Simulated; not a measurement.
# Ge2Zr6, PBE: a self-consistent calculation at fixed positions

Program: an electronic-structure code (development build), plane waves with its own PAW datasets. The cell is a known structure type with other elements put in, at an estimated volume. It was generated, and needn't be a real material.

## Input

Lengths are in Å, energies in eV and positions fractional. Keys for the starting density, mixing and convergence are left out.

```yaml
crystal:
  lattice:
    - [5.481428, 0.0, 0.0]
    - [0.0, 5.481428, 0.0]
    - [0.0, 0.0, 5.481428]
  atoms:
    - { symbol: Ge, position: [0.0, 0.0, 0.0] }
    - { symbol: Ge, position: [0.5, 0.5, 0.5] }
    - { symbol: Zr, position: [0.25, 0.0, 0.5] }
    - { symbol: Zr, position: [0.5, 0.75, 0.0] }
    - { symbol: Zr, position: [0.75, 0.0, 0.5] }
    - { symbol: Zr, position: [0.5, 0.25, 0.0] }
    - { symbol: Zr, position: [0.0, 0.5, 0.75] }
    - { symbol: Zr, position: [0.0, 0.5, 0.25] }
kpoints:
  mp_grid: { grid: [4, 4, 4], shift: [0.0, 0.0, 0.0] }
magnetization:
  spin_polarized: false
scf:
  occupations: { method: fermi_dirac }
  lower_state_search: "off"
hamiltonian:
  pseudopotentials: { kind: paw }
  xc: pbe
basis:
  ecutwfc: 420
```

## Result

- Free energy: -33696.0797 eV per cell, -4212.0100 eV per atom (its zero depends on the PAW datasets)
- Energy extrapolated to zero smearing: -33695.9065 eV per cell
- Valence electrons: 100
- k-points at the start of the run: 10
- Spin: not polarised

Electrons near each atom are the smooth valence density's integral over a sphere (radii in Å: Ge 1.40, Zr 1.40). The spheres may overlap, only waves up to 11 Å⁻¹ are summed, and the values aren't ionic charges.

| Atom | Electrons |
|---|---|
| Ge 1 | 13.01 |
| Ge 2 | 13.01 |
| Zr 3 | 10.18 |
| Zr 4 | 10.18 |
| Zr 5 | 10.18 |
| Zr 6 | 10.18 |
| Zr 7 | 10.18 |
| Zr 8 | 10.18 |

Long-wave Fourier components of the smooth valence density, as the integral over the cell of the density times exp(-iG·r), in electrons:

| h k l | d, Å | Re | Im |
|---|---|---|---|
| 0 1 1 | 3.876 | 6.63 | 0.00 |
| 0 1 -1 | 3.876 | 6.63 | 0.00 |
| 1 0 1 | 3.876 | 6.63 | 0.00 |
| 1 0 -1 | 3.876 | 6.63 | 0.00 |
| 1 1 0 | 3.876 | 6.63 | 0.00 |
| 1 -1 0 | 3.876 | 6.63 | 0.00 |
| 0 0 2 | 2.741 | 29.2 | 0.00 |
| 0 2 0 | 2.741 | 29.2 | 0.00 |
| 2 0 0 | 2.741 | 29.2 | 0.00 |
| 0 1 2 | 2.451 | 17.9 | 0.00 |
| 0 1 -2 | 2.451 | 17.9 | 0.00 |
| 0 2 1 | 2.451 | -17.9 | 0.00 |
| 0 2 -1 | 2.451 | -17.9 | 0.00 |
| 1 0 2 | 2.451 | -17.9 | 0.00 |

This state isn't known to be the ground state.
